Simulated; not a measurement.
# Ir2LiO6Ag3, PBE: a self-consistent calculation at fixed positions

Program: an electronic-structure code (development build), plane waves with its own PAW datasets. The cell is a slab in vacuum. It was generated, and needn't be a real material.

## Input

Lengths are in Å, energies in eV and positions fractional. Keys for the starting density, mixing and convergence are left out.

```yaml
crystal:
  lattice:
    - [5.403138, 0.0, 0.0]
    - [0.976936, 6.560324, 0.0]
    - [0.0, 0.0, 18.63787563]
  atoms:
    - { symbol: Ir, position: [0.586151, 0.092973, 0.51845822] }
    - { symbol: Ir, position: [0.077186, 0.197818, 0.60335669] }
    - { symbol: Li, position: [0.087846, 0.035133, 0.43886538] }
    - { symbol: O, position: [0.295904, 0.883802, 0.55692091] }
    - { symbol: O, position: [0.424106, 0.321692, 0.59424987] }
    - { symbol: O, position: [0.774005, 0.986241, 0.6120914] }
    - { symbol: O, position: [0.360295, 0.212319, 0.44120741] }
    - { symbol: O, position: [0.872766, 0.240092, 0.50565683] }
    - { symbol: O, position: [0.807315, 0.907756, 0.46743176] }
    - { symbol: Ag, position: [0.368367, 0.487864, 0.3879086] }
    - { symbol: Ag, position: [0.788082, 0.585216, 0.48616383] }
    - { symbol: Ag, position: [0.358135, 0.608163, 0.55454613] }
kpoints:
  mp_grid: { grid: [4, 3, 1], shift: [0.0, 0.0, 0.0] }
magnetization:
  spin_polarized: false
scf:
  occupations: { method: fermi_dirac }
hamiltonian:
  pseudopotentials: { kind: paw }
  xc: pbe
basis:
  ecutwfc: 420
```

## Result

- Free energy: -50235.9262 eV per cell, -4186.3272 eV per atom (its zero depends on the PAW datasets)
- Energy extrapolated to zero smearing: -50235.7692 eV per cell
- Valence electrons: 130
- k-points at the start of the run: 7
- Spin: not polarised

Electrons near each atom are the smooth valence density's integral over a sphere (radii in Å: Ir 1.40, Li 1.40, O 0.95, Ag 1.40). The spheres may overlap, only waves up to 11 Å⁻¹ are summed, and the values aren't ionic charges.

| Atom | Electrons |
|---|---|
| Ir 1 | 16.28 |
| Ir 2 | 15.44 |
| Li 3 | 3.11 |
| O 4 | 5.58 |
| O 5 | 5.55 |
| O 6 | 5.41 |
| O 7 | 5.59 |
| O 8 | 5.59 |
| O 9 | 5.66 |
| Ag 10 | 17.91 |
| Ag 11 | 17.93 |
| Ag 12 | 18.49 |

Long-wave Fourier components of the smooth valence density, as its integral over the cell times exp(-iG·r), in electrons:

| h k l | d, Å | Re | Im |
|---|---|---|---|
| 0 0 1 | 18.638 | -116 | 9.74 |
| 0 0 2 | 9.319 | 79.5 | -16.8 |
| 0 1 0 | 6.560 | -11.7 | -13.4 |
| 0 0 3 | 6.213 | -37.3 | 19.4 |
| 0 1 1 | 6.188 | 14.8 | 23.4 |
| 0 1 -1 | 6.188 | 4.02 | -3.69 |
| 0 1 2 | 5.364 | -11.2 | -20.3 |
| 0 1 -2 | 5.364 | 3.75 | 18.2 |
| 1 0 0 | 5.344 | -18.6 | -6.84 |
| 1 0 1 | 5.137 | 16.3 | 9.30 |
| 1 0 -1 | 5.137 | 17.2 | -4.58 |
| 0 0 4 | 4.660 | 4.86 | -17.4 |
| 1 0 2 | 4.636 | -13.8 | 0.77 |
| 1 0 -2 | 4.636 | -10.1 | 17.3 |

This state isn't known to be the ground state.
